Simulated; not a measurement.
# Pd2Co2O4, PBE: a self-consistent calculation at fixed positions

Program: an electronic-structure code (development build), plane waves with its own PAW datasets. The cell is disordered. It was generated, and needn't be a real material.

## Input

Lengths are in Å, energies in eV and positions fractional. Keys for the starting density, mixing and convergence are left out.

```yaml
crystal:
  lattice:
    - [4.281085, 0.136995, -0.183624]
    - [0.37496, 4.380964, -0.236736]
    - [-0.414588, -0.211107, 4.578431]
  atoms:
    - { symbol: Pd, position: [0.919051, 0.057509, 0.312245] }
    - { symbol: Pd, position: [0.293881, 0.744506, 0.683738] }
    - { symbol: Co, position: [0.615764, 0.582329, 0.246914] }
    - { symbol: Co, position: [0.621683, 0.232039, 0.759332] }
    - { symbol: O, position: [0.426883, 0.099444, 0.114129] }
    - { symbol: O, position: [0.061977, 0.400622, 0.847123] }
    - { symbol: O, position: [0.177548, 0.416932, 0.215944] }
    - { symbol: O, position: [0.756172, 0.799254, 0.910278] }
kpoints:
  mp_grid: { grid: [4, 4, 4], shift: [0.0, 0.5, 0.0] }
magnetization:
  spin_polarized: false
scf:
  occupations: { method: fermi_dirac }
  lower_state_search: "off"
hamiltonian:
  pseudopotentials: { kind: paw }
  xc: pbe
basis:
  ecutwfc: 420
```

## Result

- Free energy: -26451.8195 eV per cell, -3306.4774 eV per atom (its zero depends on the PAW datasets)
- Energy extrapolated to zero smearing: -26451.6234 eV per cell
- Valence electrons: 94
- k-points at the start of the run: 32
- Spin: not polarised

Electrons near each atom are the smooth valence density's integral over a sphere (radii in Å: Pd 1.40, Co 1.39, O 0.95). The spheres may overlap, only waves up to 11 Å⁻¹ are summed, and the values aren't ionic charges.

| Atom | Electrons |
|---|---|
| Pd 1 | 17.42 |
| Pd 2 | 17.32 |
| Co 3 | 16.57 |
| Co 4 | 16.62 |
| O 5 | 5.48 |
| O 6 | 5.45 |
| O 7 | 5.48 |
| O 8 | 5.53 |

Long-wave Fourier components of the smooth valence density, as its integral over the cell times exp(-iG·r), in electrons:

| h k l | d, Å | Re | Im |
|---|---|---|---|
| 0 0 1 | 4.541 | 1.86 | -1.53 |
| 0 1 0 | 4.353 | -0.83 | -1.51 |
| 1 0 0 | 4.224 | -9.96 | 9.16 |
| 1 0 -1 | 3.302 | -13.5 | 12.2 |
| 0 1 -1 | 3.298 | -3.41 | -5.16 |
| 1 1 0 | 3.207 | 19.2 | 0.59 |
| 0 1 1 | 3.007 | -2.78 | -3.03 |
| 1 0 1 | 2.919 | 5.62 | -4.21 |
| 1 -1 0 | 2.882 | -0.75 | 6.72 |
| 1 1 -1 | 2.845 | -2.92 | -1.33 |
| 1 -1 -1 | 2.459 | -5.52 | 28.7 |
| 1 1 1 | 2.441 | -28.8 | 5.55 |
| 1 -1 1 | 2.409 | 8.78 | -35.3 |
| 0 0 2 | 2.271 | -35.6 | 2.18 |

This state isn't known to be the ground state.
